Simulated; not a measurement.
# Ca2SeAs, a composed functional: a self-consistent calculation at fixed positions

Program: an electronic-structure code (development build), plane waves with its own PAW datasets. The cell is a known structure type with other elements put in, then strained and with its atoms displaced. It was generated, and needn't be a real material.

## Input

Lengths are in Å, energies in eV and positions fractional. Keys for the starting density, mixing and convergence are left out.

```yaml
crystal:
  lattice:
    - [4.26947, 0.126345, 0.081412]
    - [-2.025317, 3.409814, -0.017546]
    - [-1.958546, 1.140385, 7.195844]
  atoms:
    - { symbol: Ca, position: [0.195714, 0.76942, 0.679066] }
    - { symbol: Ca, position: [0.756107, 0.21249, 0.313178] }
    - { symbol: Se, position: [0.991782, 0.023495, 0.988167] }
    - { symbol: As, position: [0.487361, 0.472705, 0.512835] }
kpoints:
  mp_grid: { grid: [3, 3, 2], shift: [0, 0, 0] }
magnetization:
  spin_polarized: false
scf:
  occupations: { method: fermi_dirac }
hamiltonian:
  pseudopotentials: { kind: paw }
  xc:
    exchange: pbe
    correlation: pbe
    exx: { coeff: 0.278, omega: 0.29 }
basis:
  ecutwfc: 420
```

## Result

The hybrid ran on the mesh above. Its free energy and density were then corrected to a 5×5×3 mesh, by adding the change that a PBE run showed between the two meshes.

- Free energy: -13967.3591 eV per cell, -3491.8398 eV per atom (its zero depends on the PAW datasets)
- Valence electrons: 51
- k-points at the start of the run: 10
- Spin: not polarised

Electrons near each atom are the smooth valence density's integral over a sphere (radii in Å: Ca 1.40, Se 1.40, As 1.40). The spheres may overlap, only waves up to 11 Å⁻¹ are summed, and the values aren't ionic charges.

| Atom | Electrons |
|---|---|
| Ca 1 | 8.59 |
| Ca 2 | 8.46 |
| Se 3 | 14.82 |
| As 4 | 14.39 |

Long-wave Fourier components of the smooth valence density, as its integral over the cell times exp(-iG·r), in electrons:

| h k l | d, Å | Re | Im |
|---|---|---|---|
| 0 0 1 | 7.224 | -6.20 | 2.09 |
| 1 0 0 | 3.703 | 3.19 | 0.07 |
| 0 0 2 | 3.612 | 14.8 | -0.45 |
| 1 0 -1 | 3.488 | 10.8 | -0.04 |
| 1 -1 -1 | 3.476 | 1.30 | 1.69 |
| 0 1 0 | 3.418 | 2.97 | -3.50 |
| 1 -1 0 | 3.388 | 11.1 | 0.23 |
| 0 1 1 | 3.314 | 10.7 | -0.82 |
| 1 0 1 | 3.132 | 30.9 | 3.05 |
| 1 -1 -2 | 2.927 | 30.3 | 1.65 |
| 0 1 -1 | 2.906 | 28.9 | 0.44 |
| 1 0 -2 | 2.775 | 7.26 | -2.59 |
| 1 -1 1 | 2.775 | 7.91 | 5.29 |
| 0 1 2 | 2.723 | 7.07 | 0.57 |

This state isn't known to be the ground state.
